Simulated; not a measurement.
# BSi2Ni6, PBE +U: a self-consistent calculation at fixed positions

Program: an electronic-structure code (development build), plane waves with its own PAW datasets. The cell is a crystal's, with a point defect. It was generated, and needn't be a real material.

## Input

Lengths are in Å, energies in eV and positions fractional. Keys for the starting density, mixing and convergence are left out.

```yaml
crystal:
  lattice:
    - [5.782465, -0.061656, 0.256634]
    - [-2.944629, 5.590211, -0.097782]
    - [0.121696, 0.01672, 2.907562]
  atoms:
    - { symbol: B, position: [0.050941, 0.029467, 0.555477] }
    - { symbol: Si, position: [0.301343, 0.657363, 0.066002] }
    - { symbol: Ni, position: [0.699413, 0.391466, 0.002574] }
    - { symbol: Ni, position: [0.622188, 0.028306, 0.592345] }
    - { symbol: Ni, position: [0.346813, 0.352797, 0.482475] }
    - { symbol: Ni, position: [0.044196, 0.627751, 0.591488] }
    - { symbol: Ni, position: [0.225195, 0.947446, 0.994592] }
    - { symbol: Ni, position: [0.723328, 0.764755, 0.040121] }
    - { symbol: Si, position: [0.969605, 0.220838, 0.984124] }
kpoints:
  mp_grid: { grid: [4, 3, 6], shift: [0.5, 0.5, 0.0] }
magnetization:
  spin_polarized: true
  magnetic_field: -18.92
scf:
  occupations: { method: fermi_dirac, width: 0.0127 }
hamiltonian:
  pseudopotentials: { kind: paw }
  xc: pbe
  hubbard:
    projectors: all-electron-ortho-atomic
    sites: [{ species: Ni, l: d, u: 3.68, j: 0.84 }]
basis:
  ecutwfc: 420
```

## Result

- Free energy: -36456.5408 eV per cell, -4050.7268 eV per atom (its zero depends on the PAW datasets)
- Energy extrapolated to zero smearing: -36456.5396 eV per cell
- Valence electrons: 119
- k-points at the start of the run: 36
- Spin: collinear
- Total spin moment of the cell: about -0.4 μB

Electrons near each atom are the smooth valence density's integral over a sphere (radii in Å: B 1.15, Si 1.40, Ni 1.38). The spheres may overlap, only waves up to 11 Å⁻¹ are summed, and the values aren't ionic charges. The spin moments are the program's own, from other spheres that don't overlap.

| Atom | Electrons | Spin moment, μB |
|---|---|---|
| B 1 | 3.29 | -0.01 |
| Si 2 | 4.71 | 0.00 |
| Ni 3 | 18.11 | -0.29 |
| Ni 4 | 18.06 | -0.03 |
| Ni 5 | 18.13 | -0.04 |
| Ni 6 | 18.74 | -0.02 |
| Ni 7 | 18.59 | -0.01 |
| Ni 8 | 18.04 | -0.04 |
| Si 9 | 4.21 | 0.00 |

Long-wave Fourier components of the smooth valence density, as its integral over the cell times exp(-iG·r), in electrons:

| h k l | d, Å | Re | Im |
|---|---|---|---|
| 0 1 0 | 5.558 | 0.50 | 6.32 |
| 1 -1 0 | 5.163 | -3.62 | -21.2 |
| 1 0 0 | 5.075 | -6.75 | 6.24 |
| 1 -2 0 | 3.147 | -6.54 | 12.1 |
| 1 1 0 | 3.088 | -11.8 | 14.4 |
| 0 0 1 | 2.899 | 4.63 | 10.3 |
| 2 -1 0 | 2.883 | -21.2 | -15.2 |
| 0 2 0 | 2.779 | 8.33 | 16.7 |
| 1 0 1 | 2.611 | -0.48 | 21.1 |
| 1 -1 1 | 2.609 | 10.0 | -36.6 |
| 0 1 1 | 2.584 | 5.06 | 16.4 |
| 2 -2 0 | 2.581 | 13.7 | 18.4 |
| 0 1 -1 | 2.557 | 8.15 | 8.89 |
| 2 0 0 | 2.537 | -26.3 | -22.9 |

This state isn't known to be the ground state.
